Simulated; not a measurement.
# Gd2Ru4Au2C2, PBE: a self-consistent calculation at fixed positions

Program: an electronic-structure code (development build), plane waves with its own PAW datasets. The cell is a known structure type with other elements put in, then strained and with its atoms displaced. It was generated, and needn't be a real material.

## Input

Lengths are in Å, energies in eV and positions fractional. Keys for the starting density, mixing and convergence are left out.

```yaml
crystal:
  lattice:
    - [3.873356, 0.000815, -0.025254]
    - [1.935501, -5.603766, -0.040465]
    - [0.047191, -0.036, -7.151618]
  atoms:
    - { symbol: Gd, position: [0.048166, 0.899909, 0.74691] }
    - { symbol: Gd, position: [0.949969, 0.083925, 0.259748] }
    - { symbol: Ru, position: [0.671435, 0.660736, 0.434787] }
    - { symbol: Ru, position: [0.342532, 0.325642, 0.929175] }
    - { symbol: Ru, position: [0.304739, 0.337258, 0.559483] }
    - { symbol: Ru, position: [0.679562, 0.667779, 0.056907] }
    - { symbol: Au, position: [0.770968, 0.45735, 0.750348] }
    - { symbol: Au, position: [0.23289, 0.53862, 0.249514] }
    - { symbol: C, position: [0.482393, 0.013362, 0.000188] }
    - { symbol: C, position: [0.488559, 0.991054, 0.498718] }
kpoints:
  mp_grid: { grid: [5, 3, 3], shift: [0.0, 0.0, 0.5] }
magnetization:
  spin_polarized: false
scf:
  occupations: { method: fermi_dirac }
  lower_state_search: "off"
hamiltonian:
  pseudopotentials: { kind: paw }
  xc: pbe
basis:
  ecutwfc: 420
```

## Result

- Free energy: -68963.9587 eV per cell, -6896.3959 eV per atom (its zero depends on the PAW datasets)
- Energy extrapolated to zero smearing: -68963.0676 eV per cell
- Valence electrons: 146
- k-points at the start of the run: 23
- Spin: not polarised

Electrons near each atom are the smooth valence density's integral over a sphere (radii in Å: Gd 1.40, Ru 1.40, Au 1.40, C 1.06). The spheres may overlap, only waves up to 11 Å⁻¹ are summed, and the values aren't ionic charges.

| Atom | Electrons |
|---|---|
| Gd 1 | 15.87 |
| Gd 2 | 15.87 |
| Ru 3 | 15.68 |
| Ru 4 | 15.78 |
| Ru 5 | 15.62 |
| Ru 6 | 15.55 |
| Au 7 | 18.59 |
| Au 8 | 18.52 |
| C 9 | 3.96 |
| C 10 | 3.86 |

Long-wave Fourier components of the smooth valence density, as its integral over the cell times exp(-iG·r), in electrons:

| h k l | d, Å | Re | Im |
|---|---|---|---|
| 0 0 1 | 7.151 | -1.34 | 0.67 |
| 0 1 0 | 5.604 | -27.1 | 0.43 |
| 0 1 1 | 4.433 | 9.66 | -0.48 |
| 0 1 -1 | 4.390 | -9.23 | 0.90 |
| 1 0 0 | 3.661 | 0.80 | -0.34 |
| 1 1 0 | 3.660 | -3.03 | 0.46 |
| 0 0 2 | 3.575 | -14.1 | 2.92 |
| 1 1 1 | 3.279 | 5.13 | 0.55 |
| 1 0 1 | 3.271 | -6.22 | 1.59 |
| 1 0 -1 | 3.247 | 1.42 | 1.26 |
| 1 1 -1 | 3.238 | -5.73 | 2.01 |
| 0 1 2 | 3.028 | -2.32 | -0.02 |
| 0 1 -2 | 3.001 | -5.37 | -0.46 |
| 0 2 0 | 2.802 | 13.1 | 0.65 |

This state isn't known to be the ground state.
